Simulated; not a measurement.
# Hg2Pd4, r2SCAN: a self-consistent calculation at fixed positions

Program: an electronic-structure code (development build), plane waves with its own PAW datasets. The cell is a known structure type with other elements put in, at an estimated volume. It was generated, and needn't be a real material.

## Input

Lengths are in Å, energies in eV and positions fractional. Keys for the starting density, mixing and convergence are left out.

```yaml
crystal:
  lattice:
    - [1.93940372, 2.84745069, 0.0]
    - [1.93940372, -2.84745069, 0.0]
    - [0.0, 0.0, -10.439395]
  atoms:
    - { symbol: Hg, position: [0.333, 0.667, 0.0] }
    - { symbol: Hg, position: [0.667, 0.333, 0.5] }
    - { symbol: Pd, position: [0.061, 0.939, 0.866] }
    - { symbol: Pd, position: [0.939, 0.061, 0.366] }
    - { symbol: Pd, position: [0.395, 0.605, 0.634] }
    - { symbol: Pd, position: [0.605, 0.395, 0.134] }
kpoints:
  mp_grid: { grid: [6, 6, 2], shift: [0.5, 0.5, 0.0] }
magnetization:
  spin_polarized: false
scf:
  occupations: { method: fermi_dirac, width: 0.0967 }
  lower_state_search: "off"
hamiltonian:
  pseudopotentials: { kind: paw }
  xc: r2scan
basis:
  ecutwfc: 500
```

## Result

- Free energy: -55586.6379 eV per cell, -9264.4396 eV per atom (its zero depends on the PAW datasets)
- Energy extrapolated to zero smearing: -55586.5939 eV per cell
- Valence electrons: 112
- k-points at the start of the run: 24
- Spin: not polarised

Electrons near each atom are the smooth valence density's integral over a sphere (radii in Å: Hg 1.40, Pd 1.40). The spheres may overlap, only waves up to 11 Å⁻¹ are summed, and the values aren't ionic charges.

| Atom | Electrons |
|---|---|
| Hg 1 | 19.72 |
| Hg 2 | 19.72 |
| Pd 3 | 17.73 |
| Pd 4 | 17.73 |
| Pd 5 | 17.73 |
| Pd 6 | 17.73 |

Long-wave Fourier components of the smooth valence density, as its integral over the cell times exp(-iG·r), in electrons:

| h k l | d, Å | Re | Im |
|---|---|---|---|
| 0 0 2 | 5.220 | 26.8 | -0.01 |
| 0 1 0 | 3.206 | -9.78 | 0.00 |
| 1 0 0 | 3.206 | -9.78 | 0.00 |
| 0 1 1 | 3.065 | -17.4 | 18.3 |
| 0 1 -1 | 3.065 | 17.4 | 18.3 |
| 1 0 1 | 3.065 | 17.4 | -18.3 |
| 1 0 -1 | 3.065 | -17.4 | -18.3 |
| 1 -1 0 | 2.848 | 9.71 | 0.00 |
| 1 -1 1 | 2.747 | -4.39 | -4.16 |
| 1 -1 -1 | 2.747 | 4.39 | -4.16 |
| 0 1 2 | 2.732 | -11.7 | 36.8 |
| 0 1 -2 | 2.732 | -11.7 | -36.8 |
| 1 0 2 | 2.732 | -11.7 | 36.8 |
| 1 0 -2 | 2.732 | -11.7 | -36.8 |

This state isn't known to be the ground state.
